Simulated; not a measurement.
# NAuEr3, PBEsol: a self-consistent calculation at fixed positions

Program: an electronic-structure code (development build), plane waves with its own PAW datasets. The cell is a known structure type with other elements put in, at an estimated volume. It was generated, and needn't be a real material.

## Input

Lengths are in Å, energies in eV and positions fractional. Keys for the starting density, mixing and convergence are left out.

```yaml
crystal:
  lattice:
    - [4.771385, 0.0, 0.0]
    - [0.0, 4.771385, 0.0]
    - [0.0, 0.0, 4.771385]
  atoms:
    - { symbol: "N", position: [0.5, 0.5, 0.5] }
    - { symbol: Au, position: [0.0, 0.0, 0.0] }
    - { symbol: Er, position: [0.0, 0.5, 0.5] }
    - { symbol: Er, position: [0.5, 0.0, 0.5] }
    - { symbol: Er, position: [0.5, 0.5, 0.0] }
kpoints:
  mp_grid: { grid: [4, 4, 4], shift: [0.0, 0.0, 0.0] }
magnetization:
  spin_polarized: false
scf:
  occupations: { method: fermi_dirac }
  lower_state_search: "off"
hamiltonian:
  pseudopotentials: { kind: paw }
  xc: pbesol
basis:
  ecutwfc: 420
```

## Result

- Free energy: -49307.9218 eV per cell, -9861.5844 eV per atom (its zero depends on the PAW datasets)
- Energy extrapolated to zero smearing: -49307.1374 eV per cell
- Valence electrons: 90
- k-points at the start of the run: 10
- Spin: not polarised

Electrons near each atom are the smooth valence density's integral over a sphere (radii in Å: N 1.02, Au 1.40, Er 1.40). The spheres may overlap, only waves up to 11 Å⁻¹ are summed, and the values aren't ionic charges.

| Atom | Electrons |
|---|---|
| N 1 | 4.84 |
| Au 2 | 17.76 |
| Er 3 | 20.08 |
| Er 4 | 20.08 |
| Er 5 | 20.08 |

Long-wave Fourier components of the smooth valence density, as its integral over the cell times exp(-iG·r), in electrons:

| h k l | d, Å | Re | Im |
|---|---|---|---|
| 0 0 1 | 4.771 | -7.00 | 0.00 |
| 0 1 0 | 4.771 | -7.00 | 0.00 |
| 1 0 0 | 4.771 | -7.00 | 0.00 |
| 0 1 1 | 3.374 | 1.11 | 0.00 |
| 0 1 -1 | 3.374 | 1.11 | 0.00 |
| 1 0 1 | 3.374 | 1.11 | 0.00 |
| 1 0 -1 | 3.374 | 1.11 | 0.00 |
| 1 1 0 | 3.374 | 1.11 | 0.00 |
| 1 -1 0 | 3.374 | 1.11 | 0.00 |
| 1 1 1 | 2.755 | 48.7 | 0.00 |
| 1 1 -1 | 2.755 | 48.7 | 0.00 |
| 1 -1 1 | 2.755 | 48.7 | 0.00 |
| 1 -1 -1 | 2.755 | 48.7 | 0.00 |
| 0 0 2 | 2.386 | 48.6 | 0.00 |

This state isn't known to be the ground state.
